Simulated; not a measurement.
# Si2P2Ta2, PBE: a self-consistent calculation at fixed positions

Program: an electronic-structure code (development build), plane waves with its own PAW datasets. The cell is a known structure type with other elements put in, then strained and with its atoms displaced. It was generated, and needn't be a real material.

## Input

Lengths are in Å, energies in eV and positions fractional. Keys for the starting density, mixing and convergence are left out.

```yaml
crystal:
  lattice:
    - [3.464812, 0.000523, -0.038702]
    - [0.000523, 3.525345, -0.001123]
    - [-0.086906, -0.002522, 7.870712]
  atoms:
    - { symbol: Si, position: [0.035531, 0.022397, 0.006722] }
    - { symbol: Si, position: [0.478798, 0.556139, 0.992514] }
    - { symbol: P, position: [0.435956, 0.001236, 0.597872] }
    - { symbol: P, position: [0.050194, 0.494054, 0.409722] }
    - { symbol: Ta, position: [0.555525, 0.023604, 0.259233] }
    - { symbol: Ta, position: [0.974766, 0.493589, 0.736272] }
kpoints:
  mp_grid: { grid: [5, 5, 3], shift: [0.0, 0.5, 0.0] }
magnetization:
  spin_polarized: false
scf:
  occupations: { method: fermi_dirac }
  lower_state_search: "off"
hamiltonian:
  pseudopotentials: { kind: paw }
  xc: pbe
basis:
  ecutwfc: 420
```

## Result

- Free energy: -22650.4396 eV per cell, -3775.0733 eV per atom (its zero depends on the PAW datasets)
- Energy extrapolated to zero smearing: -22650.4208 eV per cell
- Valence electrons: 44
- k-points at the start of the run: 38
- Spin: not polarised

Electrons near each atom are the smooth valence density's integral over a sphere (radii in Å: Si 1.40, P 1.39, Ta 1.40). The spheres may overlap, only waves up to 11 Å⁻¹ are summed, and the values aren't ionic charges.

| Atom | Electrons |
|---|---|
| Si 1 | 3.84 |
| Si 2 | 3.82 |
| P 3 | 4.66 |
| P 4 | 4.66 |
| Ta 5 | 11.20 |
| Ta 6 | 11.25 |

Long-wave Fourier components of the smooth valence density, as its integral over the cell times exp(-iG·r), in electrons:

| h k l | d, Å | Re | Im |
|---|---|---|---|
| 0 0 1 | 7.869 | -2.15 | 0.16 |
| 0 0 2 | 3.935 | -10.9 | -0.56 |
| 0 1 0 | 3.525 | 0.00 | -1.25 |
| 1 0 0 | 3.464 | 0.42 | 1.65 |
| 0 1 -1 | 3.218 | 1.16 | 12.3 |
| 0 1 1 | 3.216 | -0.49 | -11.5 |
| 1 0 -1 | 3.197 | -1.77 | -10.9 |
| 1 0 1 | 3.145 | 1.07 | 11.5 |
| 1 0 -2 | 2.629 | 0.07 | -3.81 |
| 0 1 -2 | 2.626 | -0.13 | 2.10 |
| 0 1 2 | 2.625 | 0.04 | 0.25 |
| 0 0 3 | 2.623 | 4.12 | 0.06 |
| 1 0 2 | 2.572 | -0.30 | -2.66 |
| 1 1 0 | 2.471 | -10.3 | 0.99 |

This state isn't known to be the ground state.
